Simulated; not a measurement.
# Cd2Te2, a composed functional: a self-consistent calculation at fixed positions

Program: an electronic-structure code (development build), plane waves with its own PAW datasets. The cell is a known structure type with other elements put in, at an estimated volume. It was generated, and needn't be a real material.

## Input

Lengths are in Å, energies in eV and positions fractional. Keys for the starting density, mixing and convergence are left out.

```yaml
crystal:
  lattice:
    - [4.173178, 0.0, 0.0]
    - [-2.086589, 3.61408, 0.0]
    - [0.0, 0.0, 7.01723]
  atoms:
    - { symbol: Cd, position: [0.0, 0.0, 0.0] }
    - { symbol: Cd, position: [0.0, 0.0, 0.5] }
    - { symbol: Te, position: [0.33333, 0.66667, 0.25] }
    - { symbol: Te, position: [0.66666, 0.33333, 0.75] }
kpoints:
  mp_grid: { grid: [5, 5, 3], shift: [0.0, 0.0, 0.5] }
magnetization:
  spin_polarized: false
scf:
  occupations: { method: fermi_dirac }
  lower_state_search: "off"
hamiltonian:
  pseudopotentials: { kind: paw }
  xc: { exchange: rpbe, correlation: lyp }
basis:
  ecutwfc: 420
```

## Result

- Free energy: -30488.8215 eV per cell, -7622.2054 eV per atom (its zero depends on the PAW datasets)
- Energy extrapolated to zero smearing: -30488.8028 eV per cell
- Valence electrons: 72
- k-points at the start of the run: 10
- Spin: not polarised

Electrons near each atom are the smooth valence density's integral over a sphere (radii in Å: Cd 1.40, Te 1.40). The spheres may overlap, only waves up to 11 Å⁻¹ are summed, and the values aren't ionic charges.

| Atom | Electrons |
|---|---|
| Cd 1 | 18.69 |
| Cd 2 | 18.69 |
| Te 3 | 14.22 |
| Te 4 | 14.22 |

Long-wave Fourier components of the smooth valence density, as its integral over the cell times exp(-iG·r), in electrons:

| h k l | d, Å | Re | Im |
|---|---|---|---|
| 0 1 0 | 3.614 | 19.1 | 0.00 |
| 1 0 0 | 3.614 | 19.1 | 0.00 |
| 1 -1 0 | 3.614 | 19.1 | 0.00 |
| 0 0 2 | 3.509 | 8.10 | 0.00 |
| 0 1 1 | 3.213 | 17.3 | 0.00 |
| 0 1 -1 | 3.213 | -17.3 | 0.00 |
| 1 0 1 | 3.213 | -17.3 | 0.00 |
| 1 0 -1 | 3.213 | 17.3 | 0.00 |
| 1 -1 1 | 3.213 | 17.3 | 0.00 |
| 1 -1 -1 | 3.213 | -17.3 | 0.00 |
| 0 1 2 | 2.517 | 31.4 | 0.00 |
| 0 1 -2 | 2.517 | 31.4 | 0.00 |
| 1 0 2 | 2.517 | 31.4 | 0.00 |
| 1 0 -2 | 2.517 | 31.4 | 0.00 |

This state isn't known to be the ground state.
